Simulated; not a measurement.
# K4Br3Cl, a composed functional: a self-consistent calculation at fixed positions

Program: an electronic-structure code (development build), plane waves with its own PAW datasets. The cell is a known structure type with other elements put in, then strained and with its atoms displaced. It was generated, and needn't be a real material.

## Input

Lengths are in Å, energies in eV and positions fractional. Keys for the starting density, mixing and convergence are left out.

```yaml
crystal:
  lattice:
    - [6.717962, 0.009858, 0.012301]
    - [0.009858, 6.739416, -0.007232]
    - [0.012301, -0.007232, 6.736167]
  atoms:
    - { symbol: K, position: [0.965544, 0.987816, 0.009788] }
    - { symbol: K, position: [0.494681, 0.498639, 0.006117] }
    - { symbol: K, position: [0.511611, 0.925213, 0.545553] }
    - { symbol: K, position: [0.021454, 0.489733, 0.453859] }
    - { symbol: Br, position: [0.989413, 0.482107, 0.983173] }
    - { symbol: Br, position: [0.980907, 0.960205, 0.537921] }
    - { symbol: Br, position: [0.468426, 0.021765, 0.025618] }
    - { symbol: Cl, position: [0.498398, 0.551663, 0.497747] }
kpoints:
  mp_grid: { grid: [3, 3, 3], shift: [0.0, 0.5, 0.5] }
magnetization:
  spin_polarized: false
scf:
  occupations: { method: gaussian, width: 0.0618 }
  lower_state_search: "off"
hamiltonian:
  pseudopotentials: { kind: paw }
  xc:
    exchange: { pbe: { weight: 1.0, kappa: 0.996, mu: 0.1671 } }
    correlation: pbesol
basis:
  ecutwfc: 420
```

## Result

- Free energy: -15488.9069 eV per cell, -1936.1134 eV per atom (its zero depends on the PAW datasets)
- Energy extrapolated to zero smearing: -15488.9069 eV per cell
- Valence electrons: 64
- k-points at the start of the run: 14
- Spin: not polarised

Electrons near each atom are the smooth valence density's integral over a sphere (radii in Å: K 1.40, Br 1.40, Cl 1.28). The spheres may overlap, only waves up to 11 Å⁻¹ are summed, and the values aren't ionic charges.

| Atom | Electrons |
|---|---|
| K 1 | 7.81 |
| K 2 | 7.81 |
| K 3 | 7.90 |
| K 4 | 7.81 |
| Br 5 | 6.10 |
| Br 6 | 6.10 |
| Br 7 | 6.09 |
| Cl 8 | 6.24 |

Long-wave Fourier components of the smooth valence density, as its integral over the cell times exp(-iG·r), in electrons:

| h k l | d, Å | Re | Im |
|---|---|---|---|
| 0 1 0 | 6.739 | -0.92 | 5.52 |
| 0 0 1 | 6.736 | 0.40 | 0.24 |
| 1 0 0 | 6.718 | -0.43 | 0.79 |
| 0 1 -1 | 4.769 | 2.31 | -9.78 |
| 1 0 1 | 4.765 | -0.02 | -0.93 |
| 1 1 0 | 4.765 | 0.13 | -0.99 |
| 0 1 1 | 4.759 | -0.26 | -2.96 |
| 1 -1 0 | 4.751 | 1.38 | 5.67 |
| 1 0 -1 | 4.748 | 1.30 | 1.78 |
| 1 1 1 | 3.892 | 6.96 | 3.52 |
| 1 -1 1 | 3.890 | 5.49 | -4.68 |
| 1 1 -1 | 3.888 | 5.85 | 2.18 |
| 1 -1 -1 | 3.875 | 6.66 | -6.18 |
| 0 2 0 | 3.370 | 33.1 | 5.15 |

This state isn't known to be the ground state.
